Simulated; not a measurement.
# Cu4ZnYb, PBE: a self-consistent calculation at fixed positions

Program: an electronic-structure code (development build), plane waves with its own PAW datasets. The cell is a known structure type with other elements put in, at an estimated volume. It was generated, and needn't be a real material.

## Input

Lengths are in Å, energies in eV and positions fractional. Keys for the starting density, mixing and convergence are left out.

```yaml
crystal:
  lattice:
    - [0.0, 3.45860238, 3.45860238]
    - [3.45860238, 0.0, 3.45860238]
    - [3.45860238, 3.45860238, 0.0]
  atoms:
    - { symbol: Cu, position: [0.37413, 0.37413, 0.37413] }
    - { symbol: Cu, position: [0.87761, 0.37413, 0.37413] }
    - { symbol: Cu, position: [0.37413, 0.37413, 0.87761] }
    - { symbol: Cu, position: [0.37413, 0.87761, 0.37413] }
    - { symbol: Zn, position: [0.0, 0.0, 0.0] }
    - { symbol: Yb, position: [0.75, 0.75, 0.75] }
kpoints:
  mp_grid: { grid: [5, 5, 5], shift: [0.0, 0.0, 0.0] }
magnetization:
  spin_polarized: true
scf:
  occupations: { method: fermi_dirac, width: 0.0474 }
hamiltonian:
  pseudopotentials: { kind: paw }
  xc: pbe
basis:
  ecutwfc: 420
```

## Result

- Free energy: -43615.4998 eV per cell, -7269.2500 eV per atom (its zero depends on the PAW datasets)
- Energy extrapolated to zero smearing: -43615.4684 eV per cell
- Valence electrons: 112
- k-points at the start of the run: 10
- Spin: collinear, with every site's spin moment under 0.01 μB

Electrons near each atom are the smooth valence density's integral over a sphere (radii in Å: Cu 1.40, Zn 1.40, Yb 1.40). The spheres may overlap, only waves up to 11 Å⁻¹ are summed, and the values aren't ionic charges.

| Atom | Electrons |
|---|---|
| Cu 1 | 18.93 |
| Cu 2 | 18.93 |
| Cu 3 | 18.93 |
| Cu 4 | 18.93 |
| Zn 5 | 11.16 |
| Yb 6 | 22.14 |

Long-wave Fourier components of the smooth valence density, as its integral over the cell times exp(-iG·r), in electrons:

| h k l | d, Å | Re | Im |
|---|---|---|---|
| 0 0 1 | 3.994 | -12.9 | -4.34 |
| 0 1 0 | 3.994 | -12.9 | -4.34 |
| 1 0 0 | 3.994 | -12.9 | -4.34 |
| 1 1 1 | 3.994 | -12.9 | 4.34 |
| 0 1 1 | 3.459 | -9.34 | 0.00 |
| 1 0 1 | 3.459 | -9.34 | 0.00 |
| 1 1 0 | 3.459 | -9.34 | 0.00 |
| 0 1 -1 | 2.446 | 21.7 | 0.00 |
| 1 0 -1 | 2.446 | 21.7 | 0.00 |
| 1 1 2 | 2.446 | 21.7 | 0.00 |
| 1 2 1 | 2.446 | 21.7 | 0.00 |
| 1 -1 0 | 2.446 | 21.7 | 0.00 |
| 2 1 1 | 2.446 | 21.7 | 0.00 |
| 0 1 2 | 2.086 | 23.2 | -28.9 |

This state isn't known to be the ground state.
